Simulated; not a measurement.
# CuO, PBE +U: a self-consistent calculation at fixed positions

Program: an electronic-structure code (development build), plane waves with its own PAW datasets. The cell is a known structure type with other elements put in, at an estimated volume. It was generated, and needn't be a real material.

## Input

Lengths are in Å, energies in eV and positions fractional. Keys for the starting density, mixing and convergence are left out.

```yaml
crystal:
  lattice:
    - [0.0, 2.15960344, 2.15960344]
    - [2.15960344, 0.0, 2.15960344]
    - [2.15960344, 2.15960344, 0.0]
  atoms:
    - { symbol: Cu, position: [0.0, 0.0, 0.0], spin: 1.0 }
    - { symbol: O, position: [0.5, 0.5, 0.5] }
kpoints:
  mp_grid: { grid: [7, 7, 7], shift: [0.0, 0.0, 0.0] }
magnetization:
  spin_polarized: true
scf:
  occupations: { method: fermi_dirac }
hamiltonian:
  pseudopotentials: { kind: paw }
  xc: pbe
  hubbard:
    sites: [{ species: Cu, l: d, u_eff: 4.95 }]
    projectors: all-electron-ortho-atomic
basis:
  ecutwfc: 420
```

## Result

- Free energy: -7189.8598 eV per cell, -3594.9299 eV per atom (its zero depends on the PAW datasets)
- Energy extrapolated to zero smearing: -7189.8433 eV per cell
- Valence electrons: 25
- k-points at the start of the run: 20
- Spin: collinear
- Total spin moment of the cell: about 0.7 μB

Electrons near each atom are the smooth valence density's integral over a sphere (radii in Å: Cu 1.40, O 0.95). The spheres may overlap, only waves up to 11 Å⁻¹ are summed, and the values aren't ionic charges. The spin moments are the program's own, from other spheres that don't overlap.

| Atom | Electrons | Spin moment, μB |
|---|---|---|
| Cu 1 | 18.56 | 0.39 |
| O 2 | 5.61 | 0.34 |

Eigenvalues of the Hubbard occupation matrices (spin up; spin down):

- Cu 1 3d: 0.97 0.97 1.00 1.00 1.00; 0.80 0.80 1.00 1.00 1.00

Long-wave Fourier components of the smooth valence density, as its integral over the cell times exp(-iG·r), in electrons:

| h k l | d, Å | Re | Im |
|---|---|---|---|
| 0 0 1 | 2.494 | 9.42 | 0.00 |
| 0 1 0 | 2.494 | 9.42 | 0.00 |
| 1 0 0 | 2.494 | 9.42 | 0.00 |
| 1 1 1 | 2.494 | 9.42 | 0.00 |
| 0 1 1 | 2.160 | 15.4 | 0.00 |
| 1 0 1 | 2.160 | 15.4 | 0.00 |
| 1 1 0 | 2.160 | 15.4 | 0.00 |
| 0 1 -1 | 1.527 | 10.7 | 0.00 |
| 1 0 -1 | 1.527 | 10.7 | 0.00 |
| 1 1 2 | 1.527 | 10.7 | 0.00 |
| 1 2 1 | 1.527 | 10.7 | 0.00 |
| 1 -1 0 | 1.527 | 10.7 | 0.00 |
| 2 1 1 | 1.527 | 10.7 | 0.00 |
| 0 1 2 | 1.302 | 5.94 | 0.00 |

This state isn't known to be the ground state.
